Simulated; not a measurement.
# SbZn2Na3O6, a composed functional: a self-consistent calculation at fixed positions

Program: an electronic-structure code (development build), plane waves with its own PAW datasets. The cell is a known structure type with other elements put in, at an estimated volume. It was generated, and needn't be a real material.

## Input

Lengths are in Å, energies in eV and positions fractional. Keys for the starting density, mixing and convergence are left out.

```yaml
crystal:
  lattice:
    - [2.771435, 4.787822, 0.0]
    - [2.771435, -4.787822, 0.0]
    - [1.875843, 0.0, -5.452365]
  atoms:
    - { symbol: Sb, position: [0.0, 0.0, 0.0] }
    - { symbol: Zn, position: [0.6664, 0.3336, 0.0] }
    - { symbol: Zn, position: [0.3336, 0.6664, 0.0] }
    - { symbol: Na, position: [0.5, 0.5, 0.5] }
    - { symbol: Na, position: [0.8328, 0.1672, 0.5] }
    - { symbol: Na, position: [0.1672, 0.8328, 0.5] }
    - { symbol: O, position: [0.6316, 0.943, 0.2094] }
    - { symbol: O, position: [0.057, 0.3684, 0.7906] }
    - { symbol: O, position: [0.3684, 0.057, 0.7906] }
    - { symbol: O, position: [0.943, 0.6316, 0.2094] }
    - { symbol: O, position: [0.7579, 0.7579, 0.8039] }
    - { symbol: O, position: [0.2421, 0.2421, 0.1961] }
kpoints:
  mp_grid: { grid: [4, 4, 4], shift: [0.5, 0.5, 0.0] }
magnetization:
  spin_polarized: false
scf:
  occupations: { method: fermi_dirac }
  lower_state_search: "off"
hamiltonian:
  pseudopotentials: { kind: paw }
  xc: { exchange: { rpbe: 0.34, pbe: 0.66 }, correlation: pbe }
total_charge: 2
basis:
  ecutwfc: 420
```

## Result

- Free energy: -21015.5846 eV per cell, -1751.2987 eV per atom (its zero depends on the PAW datasets)
- Energy extrapolated to zero smearing: -21015.4236 eV per cell
- Valence electrons: 100
- k-points at the start of the run: 22
- Spin: not polarised

Electrons near each atom are the smooth valence density's integral over a sphere (radii in Å: Sb 1.40, Zn 1.40, Na 1.40, O 0.95). The spheres may overlap, only waves up to 11 Å⁻¹ are summed, and the values aren't ionic charges.

| Atom | Electrons |
|---|---|
| Sb 1 | 13.67 |
| Zn 2 | 11.06 |
| Zn 3 | 11.06 |
| Na 4 | 8.31 |
| Na 5 | 8.35 |
| Na 6 | 8.35 |
| O 7 | 5.56 |
| O 8 | 5.56 |
| O 9 | 5.56 |
| O 10 | 5.56 |
| O 11 | 5.58 |
| O 12 | 5.58 |

Long-wave Fourier components of the smooth valence density, as its integral over the cell times exp(-iG·r), in electrons:

| h k l | d, Å | Re | Im |
|---|---|---|---|
| 0 0 1 | 5.452 | 18.4 | 0.00 |
| 1 -1 0 | 4.788 | 4.10 | 0.00 |
| 0 1 0 | 4.598 | 4.64 | 0.00 |
| 1 0 0 | 4.598 | 4.64 | 0.00 |
| 0 1 1 | 4.146 | 3.14 | 0.00 |
| 1 0 1 | 4.146 | 3.14 | 0.00 |
| 1 -1 1 | 3.598 | 2.35 | 0.00 |
| 1 -1 -1 | 3.598 | 2.35 | 0.00 |
| 0 1 -1 | 3.105 | 0.20 | 0.00 |
| 1 0 -1 | 3.105 | 0.20 | 0.00 |
| 1 1 1 | 2.735 | 4.66 | 0.00 |
| 0 0 2 | 2.726 | 22.2 | 0.00 |
| 1 -2 0 | 2.726 | 1.26 | 0.00 |
| 2 -1 0 | 2.726 | 1.26 | 0.00 |

This state isn't known to be the ground state.
